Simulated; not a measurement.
# N6V2, a composed functional: a self-consistent calculation at fixed positions

Program: an electronic-structure code (development build), plane waves with its own PAW datasets. The cell is a known structure type with other elements put in, then strained and with its atoms displaced. It was generated, and needn't be a real material.

## Input

Lengths are in Å, energies in eV and positions fractional. Keys for the starting density, mixing and convergence are left out.

```yaml
crystal:
  lattice:
    - [3.900749, 0.034171, 0.006381]
    - [-1.920781, 3.419714, 0.006479]
    - [0.011634, 0.020357, 7.041104]
  atoms:
    - { symbol: "N", position: [0.416048, 0.708671, 0.579663] }
    - { symbol: "N", position: [0.703508, 0.360506, 0.084774] }
    - { symbol: "N", position: [0.291361, 0.698122, 0.910446] }
    - { symbol: "N", position: [0.647803, 0.327267, 0.390597] }
    - { symbol: V, position: [0.003492, 0.036731, 0.229855] }
    - { symbol: V, position: [0.048197, 0.065507, 0.739075] }
    - { symbol: "N", position: [0.344831, 0.695007, 0.238892] }
    - { symbol: "N", position: [0.708328, 0.330245, 0.763558] }
kpoints:
  mp_grid: { grid: [5, 5, 3], shift: [0.0, 0.5, 0.5] }
magnetization:
  spin_polarized: false
scf:
  occupations: { method: cold, width: 0.0433 }
  lower_state_search: "off"
hamiltonian:
  pseudopotentials: { kind: paw }
  xc: { exchange: { b88: 0.53, pbe: 0.47 }, correlation: pbe }
basis:
  ecutwfc: 420
```

## Result

- Free energy: -8119.8866 eV per cell, -1014.9858 eV per atom (its zero depends on the PAW datasets)
- Energy extrapolated to zero smearing: -8119.8858 eV per cell
- Valence electrons: 56
- k-points at the start of the run: 38
- Spin: not polarised

Electrons near each atom are the smooth valence density's integral over a sphere (radii in Å: N 1.02, V 1.40). The spheres may overlap, only waves up to 11 Å⁻¹ are summed, and the values aren't ionic charges.

| Atom | Electrons |
|---|---|
| N 1 | 4.26 |
| N 2 | 4.30 |
| N 3 | 4.25 |
| N 4 | 4.25 |
| V 5 | 11.72 |
| V 6 | 11.77 |
| N 7 | 4.39 |
| N 8 | 4.43 |

Long-wave Fourier components of the smooth valence density, as its integral over the cell times exp(-iG·r), in electrons:

| h k l | d, Å | Re | Im |
|---|---|---|---|
| 0 0 1 | 7.041 | 1.63 | -0.55 |
| 0 0 2 | 3.521 | -19.1 | -2.86 |
| 0 1 0 | 3.436 | 7.75 | -4.48 |
| 1 0 0 | 3.418 | 7.15 | -1.30 |
| 1 -1 0 | 3.367 | 5.28 | 2.46 |
| 0 1 1 | 3.095 | 0.68 | 0.02 |
| 1 0 1 | 3.081 | 4.88 | 0.24 |
| 0 1 -1 | 3.081 | -1.62 | -0.31 |
| 1 0 -1 | 3.068 | 0.65 | -0.91 |
| 1 -1 1 | 3.038 | -1.84 | -1.49 |
| 1 -1 -1 | 3.038 | -1.84 | -0.88 |
| 0 1 2 | 2.466 | -12.3 | 2.65 |
| 1 0 2 | 2.459 | -13.1 | -0.45 |
| 0 1 -2 | 2.452 | -13.0 | 7.79 |

This state isn't known to be the ground state.
